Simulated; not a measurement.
# W4Se8H, PBE: a self-consistent calculation at fixed positions

Program: an electronic-structure code (development build), plane waves with its own PAW datasets. The cell is a crystal's, with a point defect. It was generated, and needn't be a real material.

## Input

Lengths are in Å, energies in eV and positions fractional. Keys for the starting density, mixing and convergence are left out.

```yaml
crystal:
  lattice:
    - [5.074639, 2.943366, -0.009591]
    - [-1.703666, 2.964358, 0.011843]
    - [1.643238, 2.983381, 13.124194]
  atoms:
    - { symbol: W, position: [0.031241, 0.394769, 0.248689] }
    - { symbol: W, position: [0.539297, 0.87082, 0.241138] }
    - { symbol: W, position: [0.445653, 0.110922, 0.749855] }
    - { symbol: W, position: [0.95871, 0.646105, 0.742409] }
    - { symbol: Se, position: [0.36261, 0.664841, 0.616542] }
    - { symbol: Se, position: [0.878123, 0.211748, 0.624187] }
    - { symbol: Se, position: [0.282087, 0.930518, 0.125014] }
    - { symbol: Se, position: [0.780132, 0.40403, 0.127402] }
    - { symbol: Se, position: [0.215318, 0.520932, 0.883479] }
    - { symbol: Se, position: [0.739054, 0.04956, 0.876528] }
    - { symbol: Se, position: [0.141094, 0.814585, 0.375556] }
    - { symbol: Se, position: [0.63439, 0.284054, 0.375612] }
    - { symbol: H, position: [0.256991, 0.336505, 0.497677] }
kpoints:
  mp_grid: { grid: [3, 5, 2], shift: [0.0, 0.5, 0.0] }
magnetization:
  spin_polarized: false
scf:
  occupations: { method: fermi_dirac }
  lower_state_search: "off"
hamiltonian:
  pseudopotentials: { kind: paw }
  xc: pbe
basis:
  ecutwfc: 420
```

## Result

- Free energy: -85311.0807 eV per cell, -6562.3908 eV per atom (its zero depends on the PAW datasets)
- Energy extrapolated to zero smearing: -85311.0226 eV per cell
- Valence electrons: 185
- k-points at the start of the run: 16
- Spin: not polarised

Electrons near each atom are the smooth valence density's integral over a sphere (radii in Å: W 1.40, Se 1.40, H 0.66). The spheres may overlap, only waves up to 11 Å⁻¹ are summed, and the values aren't ionic charges.

| Atom | Electrons |
|---|---|
| W 1 | 12.49 |
| W 2 | 12.53 |
| W 3 | 12.29 |
| W 4 | 12.48 |
| Se 5 | 15.10 |
| Se 6 | 15.23 |
| Se 7 | 15.24 |
| Se 8 | 15.30 |
| Se 9 | 15.04 |
| Se 10 | 15.06 |
| Se 11 | 15.08 |
| Se 12 | 15.08 |
| H 13 | 0.51 |

Long-wave Fourier components of the smooth valence density, as its integral over the cell times exp(-iG·r), in electrons:

| h k l | d, Å | Re | Im |
|---|---|---|---|
| 0 0 1 | 13.123 | -0.97 | -1.46 |
| 0 0 2 | 6.561 | -43.6 | -2.65 |
| 1 0 0 | 5.729 | 2.84 | -2.22 |
| 1 0 1 | 5.721 | 1.31 | 4.80 |
| 1 0 -1 | 4.880 | -0.57 | -1.01 |
| 1 0 2 | 4.865 | -1.33 | -2.35 |
| 0 0 3 | 4.374 | -1.78 | 3.27 |
| 1 0 -2 | 3.918 | -0.69 | -3.47 |
| 1 0 3 | 3.905 | 3.32 | 1.19 |
| 0 1 1 | 3.393 | 2.56 | -2.72 |
| 0 1 0 | 3.387 | -0.42 | -4.15 |
| 0 0 4 | 3.281 | -58.7 | 4.85 |
| 0 1 2 | 3.192 | -1.18 | 2.28 |
| 0 1 -1 | 3.177 | 1.19 | 1.08 |

This state isn't known to be the ground state.
